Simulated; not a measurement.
# YbMn2Sb2, PBE: a self-consistent calculation at fixed positions

Program: an electronic-structure code (development build), plane waves with its own PAW datasets. The cell is strained, with displaced atoms. It was generated, and needn't be a real material.

## Input

Lengths are in Å, energies in eV and positions fractional. Keys for the starting density, mixing and convergence are left out.

```yaml
crystal:
  lattice:
    - [4.376549, -0.019795, -0.011591]
    - [-2.205417, 3.919287, 0.002094]
    - [-0.019069, -0.007032, 7.532691]
  atoms:
    - { symbol: Yb, position: [0.965197, 0.939935, 0.031527] }
    - { symbol: Mn, position: [0.305505, 0.650944, 0.643508] }
    - { symbol: Mn, position: [0.66803, 0.304036, 0.351223] }
    - { symbol: Sb, position: [0.417125, 0.691048, 0.296764] }
    - { symbol: Sb, position: [0.748668, 0.387066, 0.744295] }
kpoints:
  mp_grid: { grid: [5, 5, 3], shift: [0.5, 0.5, 0.5] }
magnetization:
  spin_polarized: false
scf:
  occupations: { method: fermi_dirac }
  lower_state_search: "off"
hamiltonian:
  pseudopotentials: { kind: paw }
  xc: pbe
basis:
  ecutwfc: 420
```

## Result

- Free energy: -34558.9912 eV per cell, -6911.7982 eV per atom (its zero depends on the PAW datasets)
- Energy extrapolated to zero smearing: -34558.7742 eV per cell
- Valence electrons: 84
- k-points at the start of the run: 38
- Spin: not polarised

Electrons near each atom are the smooth valence density's integral over a sphere (radii in Å: Yb 1.40, Mn 1.40, Sb 1.40). The spheres may overlap, only waves up to 11 Å⁻¹ are summed, and the values aren't ionic charges.

| Atom | Electrons |
|---|---|
| Yb 1 | 21.96 |
| Mn 2 | 14.43 |
| Mn 3 | 14.34 |
| Sb 4 | 13.36 |
| Sb 5 | 13.30 |

Long-wave Fourier components of the smooth valence density, as its integral over the cell times exp(-iG·r), in electrons:

| h k l | d, Å | Re | Im |
|---|---|---|---|
| 0 0 1 | 7.533 | 0.27 | -4.09 |
| 0 1 0 | 3.909 | -5.55 | 8.35 |
| 1 -1 0 | 3.833 | -4.55 | 0.27 |
| 1 0 0 | 3.804 | -0.96 | 8.51 |
| 0 0 2 | 3.766 | -8.44 | -2.29 |
| 0 1 -1 | 3.473 | 22.9 | 14.1 |
| 0 1 1 | 3.467 | 24.5 | -4.89 |
| 1 -1 -1 | 3.421 | 23.7 | 1.40 |
| 1 -1 1 | 3.412 | 28.1 | -13.4 |
| 1 0 -1 | 3.403 | 22.4 | -0.57 |
| 1 0 1 | 3.388 | 27.2 | 11.8 |
| 0 1 -2 | 2.715 | 10.1 | 9.40 |
| 0 1 2 | 2.710 | 38.1 | 0.82 |
| 1 -1 -2 | 2.692 | 14.4 | 4.47 |

This state isn't known to be the ground state.
